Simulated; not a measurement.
# O3CoRh, LDA: a self-consistent calculation at fixed positions

Program: an electronic-structure code (development build), plane waves with its own PAW datasets. The cell is a known structure type with other elements put in, at an estimated volume. It was generated, and needn't be a real material.

## Input

Lengths are in Å, energies in eV and positions fractional. Keys for the starting density, mixing and convergence are left out.

```yaml
crystal:
  lattice:
    - [3.45633175, 0.0, 0.0]
    - [0.0, 3.45633175, 0.0]
    - [0.0, 0.0, 3.45633175]
  atoms:
    - { symbol: O, position: [0.0, 0.0, 0.5] }
    - { symbol: O, position: [0.5, 0.0, 0.0] }
    - { symbol: O, position: [0.0, 0.5, 0.0] }
    - { symbol: Co, position: [0.5, 0.5, 0.5] }
    - { symbol: Rh, position: [0.0, 0.0, 0.0] }
kpoints:
  mp_grid: { grid: [5, 5, 5], shift: [0.0, 0.0, 0.0] }
magnetization:
  spin_polarized: false
scf:
  occupations: { method: fermi_dirac }
  lower_state_search: "off"
hamiltonian:
  pseudopotentials: { kind: paw }
  xc: lda
basis:
  ecutwfc: 420
```

## Result

- Free energy: -12995.5836 eV per cell, -2599.1167 eV per atom (its zero depends on the PAW datasets)
- Energy extrapolated to zero smearing: -12995.4647 eV per cell
- Valence electrons: 52
- k-points at the start of the run: 10
- Spin: not polarised

Electrons near each atom are the smooth valence density's integral over a sphere (radii in Å: O 0.95, Co 1.39, Rh 1.40). The spheres may overlap, only waves up to 11 Å⁻¹ are summed, and the values aren't ionic charges.

| Atom | Electrons |
|---|---|
| O 1 | 6.05 |
| O 2 | 6.05 |
| O 3 | 6.05 |
| Co 4 | 16.18 |
| Rh 5 | 20.09 |

Long-wave Fourier components of the smooth valence density, as its integral over the cell times exp(-iG·r), in electrons:

| h k l | d, Å | Re | Im |
|---|---|---|---|
| 0 0 1 | 3.456 | 2.99 | 0.00 |
| 0 1 0 | 3.456 | 2.99 | 0.00 |
| 1 0 0 | 3.456 | 2.99 | 0.00 |
| 0 1 1 | 2.444 | 16.0 | 0.00 |
| 0 1 -1 | 2.444 | 16.0 | 0.00 |
| 1 0 1 | 2.444 | 16.0 | 0.00 |
| 1 0 -1 | 2.444 | 16.0 | 0.00 |
| 1 1 0 | 2.444 | 16.0 | 0.00 |
| 1 -1 0 | 2.444 | 16.0 | 0.00 |
| 1 1 1 | 1.996 | -12.1 | 0.00 |
| 1 1 -1 | 1.996 | -12.1 | 0.00 |
| 1 -1 1 | 1.996 | -12.1 | 0.00 |
| 1 -1 -1 | 1.996 | -12.1 | 0.00 |
| 0 0 2 | 1.728 | 20.9 | 0.00 |

This state isn't known to be the ground state.
